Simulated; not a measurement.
# Ti2O2, r2SCAN: a self-consistent calculation at fixed positions

Program: an electronic-structure code (development build), plane waves with its own PAW datasets. The cell is a known structure type with other elements put in, at an estimated volume. It was generated, and needn't be a real material.

## Input

Lengths are in Å, energies in eV and positions fractional. Keys for the starting density, mixing and convergence are left out.

```yaml
crystal:
  lattice:
    - [4.4847911, 2.24239555, 2.24239555]
    - [2.24239555, 4.4847911, 2.24239555]
    - [2.24239555, 2.24239555, 4.4847911]
  atoms:
    - { symbol: Ti, position: [0.0, 0.0, 0.0], spin: 2.0 }
    - { symbol: Ti, position: [0.5, 0.5, 0.5], spin: 2.0 }
    - { symbol: O, position: [0.25, 0.25, 0.25] }
    - { symbol: O, position: [0.75, 0.75, 0.75] }
kpoints:
  mp_grid: { grid: [7, 7, 7], shift: [0.5, 0.5, 0.5] }
magnetization:
  spin_polarized: true
scf:
  occupations: { method: fermi_dirac }
hamiltonian:
  pseudopotentials: { kind: paw }
  xc: r2scan
basis:
  ecutwfc: 500
```

## Result

- Free energy: -6150.4677 eV per cell, -1537.6169 eV per atom (its zero depends on the PAW datasets)
- Energy extrapolated to zero smearing: -6150.4290 eV per cell
- Valence electrons: 36
- k-points at the start of the run: 172 (the crystal's symmetry wasn't imposed)
- Spin: collinear
- Total spin moment of the cell: about 0.0 μB

Electrons near each atom are the smooth valence density's integral over a sphere (radii in Å: Ti 1.40, O 0.95). The spheres may overlap, only waves up to 11 Å⁻¹ are summed, and the values aren't ionic charges. The spin moments are the program's own, from other spheres that don't overlap.

| Atom | Electrons | Spin moment, μB |
|---|---|---|
| Ti 1 | 10.97 | -1.12 |
| Ti 2 | 10.97 | 1.12 |
| O 3 | 5.73 | 0.00 |
| O 4 | 5.73 | 0.00 |

Long-wave Fourier components of the smooth valence density, as its integral over the cell times exp(-iG·r), in electrons:

| h k l | d, Å | Re | Im |
|---|---|---|---|
| 1 0 1 | 2.589 | 4.92 | 0.00 |
| 1 1 0 | 2.589 | 4.92 | 0.00 |
| 2 2 2 | 2.589 | 4.92 | 0.00 |
| 0 1 1 | 2.589 | 4.92 | 0.00 |
| 1 1 2 | 2.242 | 18.2 | 0.00 |
| 1 2 1 | 2.242 | 18.2 | 0.00 |
| 2 1 1 | 2.242 | 18.2 | 0.00 |
| 3 2 3 | 1.586 | 10.8 | 0.00 |
| 0 1 -1 | 1.586 | 10.8 | 0.00 |
| 1 0 -1 | 1.586 | 10.8 | 0.00 |
| 1 -1 0 | 1.586 | 10.8 | 0.00 |
| 3 3 2 | 1.586 | 10.8 | 0.00 |
| 2 3 3 | 1.586 | 10.8 | 0.00 |
| 3 1 2 | 1.352 | 1.95 | 0.00 |

This state isn't known to be the ground state.
